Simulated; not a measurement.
# HgTl2In4, PBEsol: a self-consistent calculation at fixed positions

Program: an electronic-structure code (development build), plane waves with its own PAW datasets. The cell is a known structure type with other elements put in, then strained and with its atoms displaced. It was generated, and needn't be a real material.

## Input

Lengths are in Å, energies in eV and positions fractional. Keys for the starting density, mixing and convergence are left out.

```yaml
crystal:
  lattice:
    - [0.15699, 5.861941, 0.40785]
    - [5.887753, 0.15699, 0.002602]
    - [3.01977, 2.601648, -5.739806]
  atoms:
    - { symbol: Hg, position: [0.03045, 0.024086, 0.952637] }
    - { symbol: Tl, position: [0.520943, 0.498445, 0.008042] }
    - { symbol: In, position: [0.383819, 0.424673, 0.722462] }
    - { symbol: In, position: [0.579547, 0.130217, 0.280585] }
    - { symbol: In, position: [0.937051, 0.923318, 0.669379] }
    - { symbol: In, position: [0.150071, 0.682358, 0.251048] }
    - { symbol: Tl, position: [0.746598, 0.271842, 0.491296] }
kpoints:
  mp_grid: { grid: [3, 4, 3], shift: [0.0, 0.0, 0.0] }
magnetization:
  spin_polarized: false
scf:
  occupations: { method: fermi_dirac, width: 0.0417 }
  lower_state_search: "off"
hamiltonian:
  pseudopotentials: { kind: paw }
  xc: pbesol
basis:
  ecutwfc: 420
```

## Result

- Free energy: -58353.6715 eV per cell, -8336.2388 eV per atom (its zero depends on the PAW datasets)
- Energy extrapolated to zero smearing: -58353.6599 eV per cell
- Valence electrons: 98
- k-points at the start of the run: 19
- Spin: not polarised

Electrons near each atom are the smooth valence density's integral over a sphere (radii in Å: Hg 1.40, Tl 1.40, In 1.40). The spheres may overlap, only waves up to 11 Å⁻¹ are summed, and the values aren't ionic charges.

| Atom | Electrons |
|---|---|
| Hg 1 | 18.81 |
| Tl 2 | 11.68 |
| In 3 | 11.57 |
| In 4 | 11.84 |
| In 5 | 11.72 |
| In 6 | 11.54 |
| Tl 7 | 11.76 |

Long-wave Fourier components of the smooth valence density, as its integral over the cell times exp(-iG·r), in electrons:

| h k l | d, Å | Re | Im |
|---|---|---|---|
| 0 0 1 | 5.902 | 7.32 | 2.65 |
| 1 0 0 | 5.526 | 4.98 | 2.09 |
| 0 1 1 | 5.274 | 5.52 | 9.23 |
| 0 1 0 | 5.254 | 7.79 | -10.9 |
| 1 0 1 | 4.953 | 5.57 | -4.50 |
| 1 1 1 | 4.250 | 14.5 | -2.31 |
| 1 -1 0 | 4.029 | 15.5 | -6.51 |
| 1 1 0 | 3.620 | 40.6 | 24.0 |
| 1 -1 -1 | 3.491 | 30.9 | -35.7 |
| 1 0 -1 | 3.489 | 2.93 | -18.2 |
| 1 1 2 | 3.300 | 25.1 | -29.2 |
| 0 1 2 | 3.277 | 9.61 | -3.18 |
| 0 1 -1 | 3.263 | 0.76 | 3.98 |
| 1 -1 1 | 3.184 | 17.9 | 33.3 |

This state isn't known to be the ground state.
